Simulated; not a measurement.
# Mo2Ta2N2, HSE06: a self-consistent calculation at fixed positions

Program: an electronic-structure code (development build), plane waves with its own PAW datasets. The cell is strained, with displaced atoms. It was generated, and needn't be a real material.

## Input

Lengths are in Å, energies in eV and positions fractional. Keys for the starting density, mixing and convergence are left out.

```yaml
crystal:
  lattice:
    - [3.234032, -0.048514, -0.060749]
    - [-0.048514, 3.057579, 0.010005]
    - [-0.153796, 0.025328, 7.737754]
  atoms:
    - { symbol: Mo, position: [0.04277, 0.518994, 0.897977], spin: 2.0 }
    - { symbol: Mo, position: [0.549755, 0.042126, 0.122097], spin: 2.0 }
    - { symbol: Ta, position: [0.015953, 0.552812, 0.312694] }
    - { symbol: Ta, position: [0.52506, 0.100356, 0.63462] }
    - { symbol: "N", position: [0.060055, 0.512183, 0.621916] }
    - { symbol: "N", position: [0.466765, 0.054689, 0.371395] }
kpoints:
  mp_grid: { grid: [6, 6, 3], shift: [0, 0, 0] }
magnetization:
  spin_polarized: true
scf:
  occupations: { method: methfessel_paxton, width: 0.0238 }
hamiltonian:
  pseudopotentials: { kind: paw }
  xc: hse06
total_charge: 1
basis:
  ecutwfc: 420
```

## Result

- Free energy: -30571.4247 eV per cell, -5095.2374 eV per atom (its zero depends on the PAW datasets)
- Energy extrapolated to zero smearing: -30571.4247 eV per cell
- Valence electrons: 63
- k-points at the start of the run: 56
- Spin: collinear, with every site's spin moment under 0.01 μB

Electrons near each atom are the smooth valence density's integral over a sphere (radii in Å: Mo 1.40, Ta 1.40, N 1.02). The spheres may overlap, only waves up to 11 Å⁻¹ are summed, and the values aren't ionic charges.

| Atom | Electrons |
|---|---|
| Mo 1 | 12.51 |
| Mo 2 | 13.10 |
| Ta 3 | 11.43 |
| Ta 4 | 11.40 |
| N 5 | 5.08 |
| N 6 | 5.20 |

Long-wave Fourier components of the smooth valence density, as its integral over the cell times exp(-iG·r), in electrons:

| h k l | d, Å | Re | Im |
|---|---|---|---|
| 0 0 1 | 7.733 | 0.66 | -3.38 |
| 0 0 2 | 3.867 | -3.86 | -2.83 |
| 1 0 0 | 3.231 | -0.05 | -1.33 |
| 0 1 0 | 3.057 | -1.31 | -3.82 |
| 1 0 -1 | 3.023 | 0.58 | -2.12 |
| 1 0 1 | 2.941 | 4.21 | 4.30 |
| 0 1 1 | 2.848 | 0.27 | -3.00 |
| 0 1 -1 | 2.837 | -3.31 | 6.08 |
| 0 0 3 | 2.578 | 6.61 | 6.53 |
| 1 0 -2 | 2.528 | -5.53 | -15.0 |
| 1 0 2 | 2.434 | 2.78 | 13.7 |
| 0 1 2 | 2.405 | -3.91 | -13.4 |
| 0 1 -2 | 2.391 | 5.97 | 12.1 |
| 1 -1 0 | 2.255 | -23.0 | -2.53 |

This state isn't known to be the ground state.
